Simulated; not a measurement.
# O2Cl2Ti2, PBE: a self-consistent calculation at fixed positions

Program: an electronic-structure code (development build), plane waves with its own PAW datasets. The cell is strained, with displaced atoms. It was generated, and needn't be a real material.

## Input

Lengths are in Å, energies in eV and positions fractional. Keys for the starting density, mixing and convergence are left out.

```yaml
crystal:
  lattice:
    - [3.74633, -0.003908, 0.030012]
    - [-0.003469, 3.403077, 0.002892]
    - [0.063773, 0.006922, 7.995826]
  atoms:
    - { symbol: O, position: [0.723638, 0.725173, 0.919535] }
    - { symbol: O, position: [0.252969, 0.284377, 0.048303] }
    - { symbol: Cl, position: [0.25282, 0.25173, 0.659532] }
    - { symbol: Cl, position: [0.773414, 0.715161, 0.326436] }
    - { symbol: Ti, position: [0.245999, 0.697237, 0.839148] }
    - { symbol: Ti, position: [0.76762, 0.182697, 0.128659] }
kpoints:
  mp_grid: { grid: [5, 5, 3], shift: [0.0, 0.0, 0.5] }
magnetization:
  spin_polarized: false
scf:
  occupations: { method: fermi_dirac, width: 0.0337 }
  lower_state_search: "off"
hamiltonian:
  pseudopotentials: { kind: paw }
  xc: pbe
basis:
  ecutwfc: 420
```

## Result

- Free energy: -8300.5278 eV per cell, -1383.4213 eV per atom (its zero depends on the PAW datasets)
- Energy extrapolated to zero smearing: -8300.5060 eV per cell
- Valence electrons: 50
- k-points at the start of the run: 38
- Spin: not polarised

Electrons near each atom are the smooth valence density's integral over a sphere (radii in Å: O 0.95, Cl 1.28, Ti 1.40). The spheres may overlap, only waves up to 11 Å⁻¹ are summed, and the values aren't ionic charges.

| Atom | Electrons |
|---|---|
| O 1 | 5.70 |
| O 2 | 5.68 |
| Cl 3 | 6.43 |
| Cl 4 | 6.33 |
| Ti 5 | 11.52 |
| Ti 6 | 11.19 |

Long-wave Fourier components of the smooth valence density, as its integral over the cell times exp(-iG·r), in electrons:

| h k l | d, Å | Re | Im |
|---|---|---|---|
| 0 0 1 | 7.995 | 17.6 | 2.13 |
| 0 0 2 | 3.998 | -1.97 | 0.18 |
| 1 0 0 | 3.746 | 0.80 | -0.17 |
| 1 0 1 | 3.413 | 15.5 | -0.32 |
| 0 1 0 | 3.403 | -2.10 | 0.24 |
| 1 0 -1 | 3.372 | -15.9 | 2.55 |
| 0 1 1 | 3.133 | -8.42 | -4.59 |
| 0 1 -1 | 3.129 | 7.68 | 2.72 |
| 1 0 2 | 2.756 | 0.79 | 0.17 |
| 1 0 -2 | 2.712 | -2.41 | 1.68 |
| 0 0 3 | 2.665 | -2.97 | -1.99 |
| 0 1 2 | 2.594 | -21.5 | -8.83 |
| 0 1 -2 | 2.589 | 21.7 | 1.09 |
| 1 -1 0 | 2.522 | 1.47 | 5.05 |

This state isn't known to be the ground state.
